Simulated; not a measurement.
# Hf2F12Rb4Cu, LDA: a self-consistent calculation at fixed positions

Program: an electronic-structure code (development build), plane waves with its own PAW datasets. The cell is a crystal's, with a point defect. It was generated, and needn't be a real material.

## Input

Lengths are in Å, energies in eV and positions fractional. Keys for the starting density, mixing and convergence are left out.

```yaml
crystal:
  lattice:
    - [6.306713, 0.077034, -0.021407]
    - [-3.103447, 5.436806, 4.843198]
    - [3.069839, -5.420755, 4.804081]
  atoms:
    - { symbol: Hf, position: [0.990132, 0.996005, 0.012471] }
    - { symbol: Hf, position: [0.007386, 0.490503, 0.508113] }
    - { symbol: F, position: [0.152877, 0.998259, 0.186473] }
    - { symbol: F, position: [0.166363, 0.513231, 0.682641] }
    - { symbol: F, position: [0.201245, 0.784654, 0.419664] }
    - { symbol: F, position: [0.165719, 0.258128, 0.94532] }
    - { symbol: F, position: [0.656732, 0.005269, 0.180542] }
    - { symbol: F, position: [0.671698, 0.505341, 0.682791] }
    - { symbol: F, position: [0.844291, 0.478371, 0.296454] }
    - { symbol: F, position: [0.85183, 0.997717, 0.816682] }
    - { symbol: F, position: [0.341702, 0.472785, 0.306044] }
    - { symbol: F, position: [0.324153, 0.978618, 0.823405] }
    - { symbol: F, position: [0.826128, 0.733681, 0.079514] }
    - { symbol: F, position: [0.825432, 0.227558, 0.569185] }
    - { symbol: Rb, position: [0.322701, 0.668349, 0.011007] }
    - { symbol: Rb, position: [0.334094, 0.174731, 0.502167] }
    - { symbol: Rb, position: [0.665711, 0.814842, 0.4865] }
    - { symbol: Rb, position: [0.669591, 0.314144, 0.990981] }
    - { symbol: Cu, position: [0.111141, 0.255336, 0.2354], spin: 1.0 }
kpoints:
  mp_grid: { grid: [3, 3, 3], shift: [0.0, 0.5, 0.5] }
magnetization:
  spin_polarized: true
scf:
  occupations: { method: fermi_dirac }
hamiltonian:
  pseudopotentials: { kind: paw }
  xc: lda
basis:
  ecutwfc: 420
```

## Result

- Free energy: -59739.5976 eV per cell, -3144.1893 eV per atom (its zero depends on the PAW datasets)
- Energy extrapolated to zero smearing: -59739.5350 eV per cell
- Valence electrons: 191
- k-points at the start of the run: 14
- Spin: collinear, with every site's spin moment under 0.01 μB

Electrons near each atom are the smooth valence density's integral over a sphere (radii in Å: Hf 1.40, F 0.96, Rb 1.40, Cu 1.40). The spheres may overlap, only waves up to 11 Å⁻¹ are summed, and the values aren't ionic charges.

| Atom | Electrons |
|---|---|
| Hf 1 | 24.55 |
| Hf 2 | 24.29 |
| F 3 | 6.73 |
| F 4 | 6.73 |
| F 5 | 6.63 |
| F 6 | 6.70 |
| F 7 | 6.69 |
| F 8 | 6.67 |
| F 9 | 6.64 |
| F 10 | 6.69 |
| F 11 | 6.71 |
| F 12 | 6.67 |
| F 13 | 6.69 |
| F 14 | 6.68 |
| Rb 15 | 7.43 |
| Rb 16 | 7.44 |
| Rb 17 | 7.42 |
| Rb 18 | 7.44 |
| Cu 19 | 18.94 |

Long-wave Fourier components of the smooth valence density, as its integral over the cell times exp(-iG·r), in electrons:

| h k l | d, Å | Re | Im |
|---|---|---|---|
| 0 1 0 | 7.246 | 0.83 | -19.4 |
| 0 0 1 | 7.221 | 3.28 | -21.2 |
| 1 0 0 | 5.521 | 57.4 | -11.5 |
| 0 1 -1 | 5.466 | 58.1 | 2.56 |
| 1 -1 1 | 5.405 | 57.8 | -14.3 |
| 1 -1 0 | 5.295 | 10.0 | 16.5 |
| 1 0 1 | 5.261 | -7.98 | -11.5 |
| 0 1 1 | 4.824 | 40.9 | -1.78 |
| 1 0 -1 | 3.839 | 13.5 | 13.1 |
| 1 1 0 | 3.833 | -8.15 | -12.6 |
| 1 -2 1 | 3.768 | 8.20 | 18.0 |
| 1 -1 2 | 3.749 | -5.94 | -10.6 |
| 1 -1 -1 | 3.640 | 37.4 | 12.1 |
| 1 1 1 | 3.624 | 30.1 | 12.2 |

This state isn't known to be the ground state.
